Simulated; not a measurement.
# La8Sb6, a composed functional: a self-consistent calculation at fixed positions

Program: an electronic-structure code (development build), plane waves with its own PAW datasets. The cell matches entry 2106120 of the Crystallography Open Database, at 0.960 times its volume per atom.

## Input

Lengths are in Å, energies in eV and positions fractional. Keys for the starting density, mixing and convergence are left out.

```yaml
crystal:
  lattice:
    - [-4.75948118, 4.75948118, 4.75948118]
    - [4.75948118, -4.75948118, 4.75948118]
    - [4.75948118, 4.75948118, -4.75948118]
  atoms:
    - { symbol: La, position: [0.14126, 0.14126, 0.14126] }
    - { symbol: La, position: [0.85874, 0.5, 0.0] }
    - { symbol: La, position: [0.5, 0.0, 0.35874] }
    - { symbol: La, position: [0.0, 0.85874, 0.5] }
    - { symbol: La, position: [0.35874, 0.5, 0.0] }
    - { symbol: La, position: [0.64126, 0.64126, 0.64126] }
    - { symbol: La, position: [0.0, 0.35874, 0.5] }
    - { symbol: La, position: [0.5, 0.0, 0.85874] }
    - { symbol: Sb, position: [0.25, 0.625, 0.375] }
    - { symbol: Sb, position: [0.375, 0.25, 0.625] }
    - { symbol: Sb, position: [0.75, 0.875, 0.125] }
    - { symbol: Sb, position: [0.125, 0.75, 0.875] }
    - { symbol: Sb, position: [0.625, 0.375, 0.25] }
    - { symbol: Sb, position: [0.875, 0.125, 0.75] }
kpoints:
  mp_grid: { grid: [3, 3, 3], shift: [0.5, 0.5, 0.5] }
magnetization:
  spin_polarized: false
scf:
  occupations: { method: fermi_dirac }
  lower_state_search: "off"
hamiltonian:
  pseudopotentials: { kind: paw }
  xc:
    exchange: { pbe: { weight: 1.0, kappa: 1.029, mu: 0.2338 } }
    correlation: pbe
basis:
  ecutwfc: 420
```

## Result

- Free energy: -89173.9074 eV per cell, -6369.5648 eV per atom (its zero depends on the PAW datasets)
- Energy extrapolated to zero smearing: -89173.6670 eV per cell
- Valence electrons: 178
- k-points at the start of the run: 4
- Spin: not polarised

Electrons near each atom are the smooth valence density's integral over a sphere (radii in Å: La 1.40, Sb 1.40). The spheres may overlap, only waves up to 11 Å⁻¹ are summed, and the values aren't ionic charges.

| Atom | Electrons |
|---|---|
| La 1 | 8.26 |
| La 2 | 8.26 |
| La 3 | 8.26 |
| La 4 | 8.26 |
| La 5 | 8.26 |
| La 6 | 8.26 |
| La 7 | 8.26 |
| La 8 | 8.26 |
| Sb 9 | 13.29 |
| Sb 10 | 13.29 |
| Sb 11 | 13.29 |
| Sb 12 | 13.29 |
| Sb 13 | 13.29 |
| Sb 14 | 13.29 |

Long-wave Fourier components of the smooth valence density, as its integral over the cell times exp(-iG·r), in electrons:

| h k l | d, Å | Re | Im |
|---|---|---|---|
| 1 0 -2 | 3.886 | -7.81 | -19.2 |
| 1 -2 0 | 3.886 | 7.81 | 19.2 |
| 2 -1 -1 | 3.886 | -7.81 | 19.2 |
| 0 2 -1 | 3.886 | -7.81 | 19.2 |
| 1 1 -2 | 3.886 | -7.81 | -19.2 |
| 1 -2 1 | 3.886 | -7.81 | -19.2 |
| 2 0 -1 | 3.886 | 7.81 | -19.2 |
| 2 -1 0 | 3.886 | -7.81 | 19.2 |
| 0 1 1 | 3.886 | 7.81 | 19.2 |
| 0 1 -2 | 3.886 | 7.81 | 19.2 |
| 1 0 1 | 3.886 | 7.81 | 19.2 |
| 1 1 0 | 3.886 | 7.81 | 19.2 |
| 2 0 -2 | 3.365 | -4.20 | 0.00 |
| 2 -2 0 | 3.365 | -4.20 | 0.00 |

This state isn't known to be the ground state.
